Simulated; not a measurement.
# PtSbNa, PBE: a self-consistent calculation at fixed positions

Program: an electronic-structure code (development build), plane waves with its own PAW datasets. The cell is a known structure type with other elements put in, then strained and with its atoms displaced. It was generated, and needn't be a real material.

## Input

Lengths are in Å, energies in eV and positions fractional. Keys for the starting density, mixing and convergence are left out.

```yaml
crystal:
  lattice:
    - [0.007194, 3.256781, 3.280358]
    - [3.307572, -0.013407, 3.300959]
    - [3.296374, 3.266185, -0.00221]
  atoms:
    - { symbol: Pt, position: [0.463517, 0.478867, 0.523472] }
    - { symbol: Sb, position: [0.024689, 0.984274, 0.973564] }
    - { symbol: Na, position: [0.230458, 0.250442, 0.250947] }
kpoints:
  mp_grid: { grid: [5, 5, 5], shift: [0.5, 0.5, 0.5] }
magnetization:
  spin_polarized: false
scf:
  occupations: { method: fermi_dirac }
  lower_state_search: "off"
hamiltonian:
  pseudopotentials: { kind: paw }
  xc: pbe
basis:
  ecutwfc: 420
```

## Result

- Free energy: -20492.9532 eV per cell, -6830.9844 eV per atom (its zero depends on the PAW datasets)
- Energy extrapolated to zero smearing: -20492.9219 eV per cell
- Valence electrons: 42
- k-points at the start of the run: 63
- Spin: not polarised

Electrons near each atom are the smooth valence density's integral over a sphere (radii in Å: Pt 1.40, Sb 1.40, Na 1.40). The spheres may overlap, only waves up to 11 Å⁻¹ are summed, and the values aren't ionic charges.

| Atom | Electrons |
|---|---|
| Pt 1 | 16.72 |
| Sb 2 | 12.92 |
| Na 3 | 8.64 |

Long-wave Fourier components of the smooth valence density, as its integral over the cell times exp(-iG·r), in electrons:

| h k l | d, Å | Re | Im |
|---|---|---|---|
| 0 1 0 | 3.812 | -2.56 | -7.93 |
| 0 0 1 | 3.795 | -2.64 | -3.56 |
| 1 1 1 | 3.791 | -3.19 | 5.54 |
| 1 0 0 | 3.780 | -1.47 | -11.7 |
| 0 1 1 | 3.298 | 14.0 | 2.35 |
| 1 1 0 | 3.292 | 13.6 | 2.84 |
| 1 0 1 | 3.268 | 14.2 | 0.26 |
| 1 2 1 | 2.336 | 20.3 | 4.88 |
| 0 1 -1 | 2.327 | 20.6 | 1.80 |
| 1 0 -1 | 2.323 | 19.9 | 1.55 |
| 1 -1 0 | 2.323 | 20.6 | -0.22 |
| 1 1 2 | 2.320 | 20.5 | 3.05 |
| 2 1 1 | 2.311 | 19.8 | 4.52 |
| 0 2 1 | 1.992 | -0.78 | 6.58 |

This state isn't known to be the ground state.
